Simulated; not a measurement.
# Mo6S8Sn, a composed functional: a self-consistent calculation at fixed positions

Program: an electronic-structure code (development build), plane waves with its own PAW datasets. The cell is strained, with displaced atoms. It was generated, and needn't be a real material.

## Input

Lengths are in Å, energies in eV and positions fractional. Keys for the starting density, mixing and convergence are left out.

```yaml
crystal:
  lattice:
    - [6.56667, 0.010704, 0.008335]
    - [0.056545, 6.606749, -0.039119]
    - [0.054249, 0.006706, 6.557123]
  atoms:
    - { symbol: Mo, position: [0.229339, 0.551626, 0.410323] }
    - { symbol: Mo, position: [0.416157, 0.207591, 0.571003] }
    - { symbol: Mo, position: [0.5535, 0.399013, 0.231455] }
    - { symbol: Mo, position: [0.787048, 0.437712, 0.592048] }
    - { symbol: Mo, position: [0.573059, 0.79348, 0.44352] }
    - { symbol: Mo, position: [0.442001, 0.575467, 0.777708] }
    - { symbol: S, position: [0.752241, 0.129987, 0.391277] }
    - { symbol: S, position: [0.372323, 0.739559, 0.134739] }
    - { symbol: S, position: [0.13712, 0.374102, 0.746998] }
    - { symbol: S, position: [0.253538, 0.881484, 0.618081] }
    - { symbol: S, position: [0.616203, 0.266941, 0.854385] }
    - { symbol: S, position: [0.864487, 0.624472, 0.257594] }
    - { symbol: Sn, position: [0.004056, 0.010895, 0.995937] }
    - { symbol: S, position: [0.247733, 0.237149, 0.234749] }
    - { symbol: S, position: [0.753217, 0.768754, 0.759447] }
kpoints:
  mp_grid: { grid: [3, 3, 3], shift: [0.5, 0.5, 0.5] }
magnetization:
  spin_polarized: false
scf:
  occupations: { method: fermi_dirac }
  lower_state_search: "off"
hamiltonian:
  pseudopotentials: { kind: paw }
  xc: { exchange: slater, correlation: pbe }
basis:
  ecutwfc: 420
```

## Result

- Free energy: -41434.7318 eV per cell, -2762.3155 eV per atom (its zero depends on the PAW datasets)
- Energy extrapolated to zero smearing: -41434.5999 eV per cell
- Valence electrons: 146
- k-points at the start of the run: 14
- Spin: not polarised

Electrons near each atom are the smooth valence density's integral over a sphere (radii in Å: Mo 1.40, S 1.32, Sn 1.40). The spheres may overlap, only waves up to 11 Å⁻¹ are summed, and the values aren't ionic charges.

| Atom | Electrons |
|---|---|
| Mo 1 | 12.89 |
| Mo 2 | 13.00 |
| Mo 3 | 12.88 |
| Mo 4 | 12.86 |
| Mo 5 | 12.84 |
| Mo 6 | 12.89 |
| S 7 | 5.42 |
| S 8 | 5.40 |
| S 9 | 5.44 |
| S 10 | 5.40 |
| S 11 | 5.59 |
| S 12 | 5.30 |
| Sn 13 | 11.95 |
| S 14 | 5.54 |
| S 15 | 5.43 |

Long-wave Fourier components of the smooth valence density, as the integral over the cell of the density times exp(-iG·r), in electrons:

| h k l | d, Å | Re | Im |
|---|---|---|---|
| 0 1 0 | 6.607 | -24.7 | -3.54 |
| 1 0 0 | 6.566 | -28.3 | -1.88 |
| 0 0 1 | 6.557 | -28.0 | 1.85 |
| 1 1 0 | 4.681 | 15.9 | 0.45 |
| 0 1 -1 | 4.665 | 13.8 | -0.12 |
| 1 0 1 | 4.662 | 16.7 | -0.56 |
| 0 1 1 | 4.643 | 16.1 | -0.15 |
| 1 -1 0 | 4.634 | 15.6 | 0.39 |
| 1 0 -1 | 4.618 | 19.1 | -0.52 |
| 1 1 1 | 3.816 | 27.4 | -0.50 |
| 1 1 -1 | 3.804 | 13.5 | 0.19 |
| 1 -1 1 | 3.802 | 17.9 | 0.54 |
| 1 -1 -1 | 3.766 | 15.5 | -1.40 |
| 0 2 0 | 3.303 | 2.63 | 1.46 |

This state isn't known to be the ground state.
